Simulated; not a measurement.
# Mg15S16, r2SCAN: a self-consistent calculation at fixed positions

Program: an electronic-structure code (development build), plane waves with its own PAW datasets. The cell is a crystal's, with a point defect. It was generated, and needn't be a real material.

## Input

Lengths are in Å, energies in eV and positions fractional. Keys for the starting density, mixing and convergence are left out.

```yaml
crystal:
  lattice:
    - [-5.21304359, 5.21304359, 5.21304359]
    - [5.21304359, -5.21304359, 5.21304359]
    - [5.21304359, 5.21304359, -5.21304359]
  atoms:
    - { symbol: Mg, position: [0.0, 0.25, 0.75] }
    - { symbol: Mg, position: [0.0, 0.5, 0.5] }
    - { symbol: Mg, position: [0.0, 0.75, 0.25] }
    - { symbol: Mg, position: [0.25, 0.0, 0.75] }
    - { symbol: Mg, position: [0.25, 0.25, 0.5] }
    - { symbol: Mg, position: [0.25, 0.5, 0.25] }
    - { symbol: Mg, position: [0.25, 0.75, 0.0] }
    - { symbol: Mg, position: [0.5, 0.0, 0.5] }
    - { symbol: Mg, position: [0.5, 0.25, 0.25] }
    - { symbol: Mg, position: [0.5, 0.5, 0.0] }
    - { symbol: Mg, position: [0.5, 0.75, 0.75] }
    - { symbol: Mg, position: [0.75, 0.0, 0.25] }
    - { symbol: Mg, position: [0.75, 0.25, 0.0] }
    - { symbol: Mg, position: [0.75, 0.5, 0.75] }
    - { symbol: Mg, position: [0.75, 0.75, 0.5] }
    - { symbol: S, position: [0.5, 0.5, 0.5] }
    - { symbol: S, position: [0.5, 0.75, 0.25] }
    - { symbol: S, position: [0.5, 0.0, 0.0] }
    - { symbol: S, position: [0.5, 0.25, 0.75] }
    - { symbol: S, position: [0.75, 0.5, 0.25] }
    - { symbol: S, position: [0.736589116, 0.736589116, 0.0], spin: 0.1667 }
    - { symbol: S, position: [0.736589116, 0.0, 0.736589116], spin: 0.1667 }
    - { symbol: S, position: [0.75, 0.25, 0.5] }
    - { symbol: S, position: [0.0, 0.5, 0.0] }
    - { symbol: S, position: [0.0, 0.736589116, 0.736589116], spin: 0.1667 }
    - { symbol: S, position: [0.0, 0.0, 0.5] }
    - { symbol: S, position: [0.0, 0.263410884, 0.263410884], spin: 0.1667 }
    - { symbol: S, position: [0.25, 0.5, 0.75] }
    - { symbol: S, position: [0.25, 0.75, 0.5] }
    - { symbol: S, position: [0.263410884, 0.0, 0.263410884], spin: 0.1667 }
    - { symbol: S, position: [0.263410884, 0.263410884, 0.0], spin: 0.1667 }
kpoints:
  mp_grid: { grid: [3, 3, 3], shift: [0.0, 0.0, 0.0] }
magnetization:
  spin_polarized: true
scf:
  occupations: { method: gaussian, width: 0.0136 }
hamiltonian:
  pseudopotentials: { kind: paw }
  xc: r2scan
basis:
  ecutwfc: 500
total_charge: -1
```

## Result

- Free energy: -43431.0080 eV per cell, -1401.0003 eV per atom (its zero depends on the PAW datasets)
- Energy extrapolated to zero smearing: -43431.0071 eV per cell
- Valence electrons: 247
- k-points at the start of the run: 4
- Spin: collinear, with every site's spin moment under 0.01 μB

Electrons near each atom are the smooth valence density's integral over a sphere (radii in Å: Mg 1.40, S 1.32). The spheres may overlap, only waves up to 11 Å⁻¹ are summed, and the values aren't ionic charges.

| Atom | Electrons |
|---|---|
| Mg 1 | 8.95 |
| Mg 2 | 9.11 |
| Mg 3 | 8.95 |
| Mg 4 | 8.95 |
| Mg 5 | 8.95 |
| Mg 6 | 8.95 |
| Mg 7 | 8.95 |
| Mg 8 | 9.11 |
| Mg 9 | 8.95 |
| Mg 10 | 9.11 |
| Mg 11 | 8.95 |
| Mg 12 | 8.95 |
| Mg 13 | 8.95 |
| Mg 14 | 8.95 |
| Mg 15 | 8.95 |
| S 16 | 5.50 |
| S 17 | 5.50 |
| S 18 | 5.50 |
| S 19 | 5.50 |
| S 20 | 5.50 |
| S 21 | 5.46 |
| S 22 | 5.46 |
| S 23 | 5.50 |
| S 24 | 5.50 |
| S 25 | 5.46 |
| S 26 | 5.50 |
| S 27 | 5.46 |
| S 28 | 5.50 |
| S 29 | 5.50 |
| S 30 | 5.46 |
| S 31 | 5.46 |

Long-wave Fourier components of the smooth valence density, as its integral over the cell times exp(-iG·r), in electrons:

| h k l | d, Å | Re | Im |
|---|---|---|---|
| 0 0 1 | 7.372 | -10.9 | 0.00 |
| 0 1 0 | 7.372 | -10.9 | 0.00 |
| 0 1 -1 | 7.372 | -10.9 | 0.00 |
| 1 0 0 | 7.372 | -10.9 | 0.00 |
| 1 0 -1 | 7.372 | -10.9 | 0.00 |
| 1 -1 0 | 7.372 | -10.9 | 0.00 |
| 1 1 -1 | 5.213 | -8.06 | 0.00 |
| 1 -1 1 | 5.213 | -8.06 | 0.00 |
| 1 -1 -1 | 5.213 | -8.06 | 0.00 |
| 0 1 1 | 4.256 | -9.35 | 0.00 |
| 0 1 -2 | 4.256 | -9.35 | 0.00 |
| 0 2 -1 | 4.256 | -9.35 | 0.00 |
| 1 0 1 | 4.256 | -9.35 | 0.00 |
| 1 0 -2 | 4.256 | -9.35 | 0.00 |

This state isn't known to be the ground state.
